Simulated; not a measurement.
# Cd2Cl6Cs2, r2SCAN: a self-consistent calculation at fixed positions

Program: an electronic-structure code (development build), plane waves with its own PAW datasets. The cell is disordered. It was generated, and needn't be a real material.

## Input

Lengths are in Å, energies in eV and positions fractional. Keys for the starting density, mixing and convergence are left out.

```yaml
crystal:
  lattice:
    - [5.81616, -0.523342, 0.601458]
    - [0.553427, 7.227081, -0.63905]
    - [-1.498076, 0.962425, 8.069942]
  atoms:
    - { symbol: Cd, position: [0.232134, 0.295573, 0.249311] }
    - { symbol: Cd, position: [0.043422, 0.862921, 0.813149] }
    - { symbol: Cl, position: [0.732491, 0.304746, 0.249638] }
    - { symbol: Cl, position: [0.770703, 0.209134, 0.944885] }
    - { symbol: Cl, position: [0.071871, 0.233805, 0.590806] }
    - { symbol: Cl, position: [0.103017, 0.73184, 0.386975] }
    - { symbol: Cl, position: [0.63198, 0.027157, 0.648308] }
    - { symbol: Cl, position: [0.31103, 0.192738, 0.917216] }
    - { symbol: Cs, position: [0.578952, 0.781303, 0.115834] }
    - { symbol: Cs, position: [0.583144, 0.519958, 0.619263] }
kpoints:
  mp_grid: { grid: [3, 3, 3], shift: [0.5, 0.0, 0.5] }
magnetization:
  spin_polarized: false
scf:
  occupations: { method: fermi_dirac }
  lower_state_search: "off"
hamiltonian:
  pseudopotentials: { kind: paw }
  xc: r2scan
total_charge: -1
basis:
  ecutwfc: 500
```

## Result

- Free energy: -34414.1414 eV per cell, -3441.4141 eV per atom (its zero depends on the PAW datasets)
- Energy extrapolated to zero smearing: -34414.0085 eV per cell
- Valence electrons: 101
- k-points at the start of the run: 14
- Spin: not polarised

Electrons near each atom are the smooth valence density's integral over a sphere (radii in Å: Cd 1.40, Cl 1.28, Cs 1.40). The spheres may overlap, only waves up to 11 Å⁻¹ are summed, and the values aren't ionic charges.

| Atom | Electrons |
|---|---|
| Cd 1 | 18.37 |
| Cd 2 | 18.56 |
| Cl 3 | 6.17 |
| Cl 4 | 6.15 |
| Cl 5 | 6.14 |
| Cl 6 | 6.17 |
| Cl 7 | 6.16 |
| Cl 8 | 6.13 |
| Cs 9 | 6.68 |
| Cs 10 | 6.69 |

Long-wave Fourier components of the smooth valence density, as its integral over the cell times exp(-iG·r), in electrons:

| h k l | d, Å | Re | Im |
|---|---|---|---|
| 0 0 1 | 8.230 | 4.72 | 2.28 |
| 0 1 0 | 7.274 | 9.03 | -14.7 |
| 1 0 0 | 5.846 | 12.0 | -11.5 |
| 0 1 1 | 5.489 | -8.99 | 19.3 |
| 0 1 -1 | 5.412 | 27.8 | -19.1 |
| 1 0 -1 | 4.981 | 10.4 | -8.73 |
| 1 -1 0 | 4.604 | 17.5 | -5.64 |
| 1 0 1 | 4.576 | -10.4 | 10.4 |
| 1 1 0 | 4.511 | 1.47 | 8.46 |
| 1 -1 -1 | 4.161 | -13.4 | -3.50 |
| 0 0 2 | 4.115 | -23.0 | 4.74 |
| 1 1 -1 | 4.060 | 6.75 | -20.1 |
| 1 -1 1 | 3.888 | 17.1 | -5.98 |
| 1 1 1 | 3.859 | -3.59 | 23.0 |

This state isn't known to be the ground state.
